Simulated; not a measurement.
# Mg2Sb4Se4, PBE: a self-consistent calculation at fixed positions

Program: an electronic-structure code (development build), plane waves with its own PAW datasets. The cell is a known structure type with other elements put in, then strained and with its atoms displaced. It was generated, and needn't be a real material.

## Input

Lengths are in Å, energies in eV and positions fractional. Keys for the starting density, mixing and convergence are left out.

```yaml
crystal:
  lattice:
    - [8.081019, 0.022401, 0.144061]
    - [0.022401, 7.859764, 0.149418]
    - [0.071892, 0.074566, 4.033274]
  atoms:
    - { symbol: Mg, position: [0.000952, 0.977291, 0.052519] }
    - { symbol: Mg, position: [0.529774, 0.539166, 0.983601] }
    - { symbol: Sb, position: [0.38526, 0.8313, 0.037003] }
    - { symbol: Sb, position: [0.120187, 0.384456, 0.916052] }
    - { symbol: Sb, position: [0.645846, 0.122206, 0.026372] }
    - { symbol: Sb, position: [0.91069, 0.615409, 0.988922] }
    - { symbol: Se, position: [0.171077, 0.678217, 0.532013] }
    - { symbol: Se, position: [0.358338, 0.159079, 0.485234] }
    - { symbol: Se, position: [0.811141, 0.342513, 0.459129] }
    - { symbol: Se, position: [0.653483, 0.794081, 0.49754] }
kpoints:
  mp_grid: { grid: [3, 3, 5], shift: [0.0, 0.0, 0.5] }
magnetization:
  spin_polarized: false
scf:
  occupations: { method: fermi_dirac }
  lower_state_search: "off"
hamiltonian:
  pseudopotentials: { kind: paw }
  xc: pbe
basis:
  ecutwfc: 420
```

## Result

- Free energy: -51660.3037 eV per cell, -5166.0304 eV per atom (its zero depends on the PAW datasets)
- Energy extrapolated to zero smearing: -51660.2225 eV per cell
- Valence electrons: 144
- k-points at the start of the run: 23
- Spin: not polarised

Electrons near each atom are the smooth valence density's integral over a sphere (radii in Å: Mg 1.40, Sb 1.40, Se 1.40). The spheres may overlap, only waves up to 11 Å⁻¹ are summed, and the values aren't ionic charges.

| Atom | Electrons |
|---|---|
| Mg 1 | 8.69 |
| Mg 2 | 8.82 |
| Sb 3 | 13.02 |
| Sb 4 | 13.09 |
| Sb 5 | 12.89 |
| Sb 6 | 13.20 |
| Se 7 | 14.98 |
| Se 8 | 14.79 |
| Se 9 | 14.87 |
| Se 10 | 14.90 |

Long-wave Fourier components of the smooth valence density, as its integral over the cell times exp(-iG·r), in electrons:

| h k l | d, Å | Re | Im |
|---|---|---|---|
| 1 0 0 | 8.077 | -2.18 | 2.77 |
| 0 1 0 | 7.856 | -6.29 | 8.74 |
| 1 1 0 | 5.644 | -15.6 | -3.08 |
| 1 -1 0 | 5.618 | -26.1 | -0.20 |
| 2 0 0 | 4.038 | -4.13 | -4.91 |
| 0 0 1 | 4.029 | 6.67 | -1.88 |
| 0 2 0 | 3.928 | -17.1 | -6.28 |
| 1 0 1 | 3.658 | 12.8 | 5.83 |
| 0 1 1 | 3.641 | -2.11 | -6.74 |
| 2 1 0 | 3.599 | 10.2 | 12.0 |
| 2 -1 0 | 3.585 | -8.62 | -3.28 |
| 1 0 -1 | 3.555 | -1.21 | -3.45 |
| 1 2 0 | 3.539 | 4.07 | 9.45 |
| 0 1 -1 | 3.532 | 0.99 | 12.8 |

This state isn't known to be the ground state.
